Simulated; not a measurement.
# Se2TbK, r2SCAN: a self-consistent calculation at fixed positions

Program: an electronic-structure code (development build), plane waves with its own PAW datasets. The cell is a known structure type with other elements put in, then strained and with its atoms displaced. It was generated, and needn't be a real material.

## Input

Lengths are in Å, energies in eV and positions fractional. Keys for the starting density, mixing and convergence are left out.

```yaml
crystal:
  lattice:
    - [2.070818, 3.595649, -0.003455]
    - [-2.058661, 3.58863, 0.008164]
    - [-0.025743, -2.389685, 7.687296]
  atoms:
    - { symbol: Se, position: [0.298353, 0.15727, 0.707207] }
    - { symbol: Se, position: [0.79594, 0.768783, 0.251412] }
    - { symbol: Tb, position: [0.445187, 0.480662, 0.511318] }
    - { symbol: K, position: [0.032579, 0.005644, 0.06152] }
kpoints:
  mp_grid: { grid: [5, 5, 3], shift: [0.0, 0.0, 0.0] }
magnetization:
  spin_polarized: false
scf:
  occupations: { method: cold, width: 0.2346 }
  lower_state_search: standard
hamiltonian:
  pseudopotentials: { kind: paw }
  xc: r2scan
basis:
  ecutwfc: 500
```

## Result

- Free energy: -22456.4688 eV per cell, -5614.1172 eV per atom (its zero depends on the PAW datasets)
- Energy extrapolated to zero smearing: -22456.4688 eV per cell
- Valence electrons: 60
- k-points at the start of the run: 38
- Spin: not polarised

Electrons near each atom are the smooth valence density's integral over a sphere (radii in Å: Se 1.40, Tb 1.40, K 1.40). The spheres may overlap, only waves up to 11 Å⁻¹ are summed, and the values aren't ionic charges.

| Atom | Electrons |
|---|---|
| Se 1 | 15.18 |
| Se 2 | 15.18 |
| Tb 3 | 16.73 |
| K 4 | 7.98 |

Long-wave Fourier components of the smooth valence density, as the integral over the cell of the density times exp(-iG·r), in electrons:

| h k l | d, Å | Re | Im |
|---|---|---|---|
| 0 0 1 | 7.689 | -13.9 | -2.38 |
| 0 0 2 | 3.844 | -5.72 | -12.4 |
| 1 1 -1 | 3.549 | -10.2 | -4.85 |
| 1 0 0 | 3.541 | -6.65 | -5.48 |
| 0 1 0 | 3.536 | 1.10 | 0.18 |
| 1 1 0 | 3.431 | -5.58 | 5.79 |
| 1 0 -1 | 3.428 | -4.29 | 15.9 |
| 0 1 -1 | 3.409 | -5.44 | 1.96 |
| 1 1 -2 | 3.047 | 35.0 | 2.13 |
| 0 1 1 | 3.046 | 34.6 | 5.45 |
| 1 0 1 | 3.039 | 37.1 | -3.32 |
| 1 0 -2 | 2.837 | -0.65 | -5.82 |
| 1 1 1 | 2.836 | 3.47 | -6.44 |
| 0 1 -2 | 2.818 | -8.51 | 0.37 |

This state isn't known to be the ground state. Spin polarisation was switched off, and a magnetic state may lie much lower.
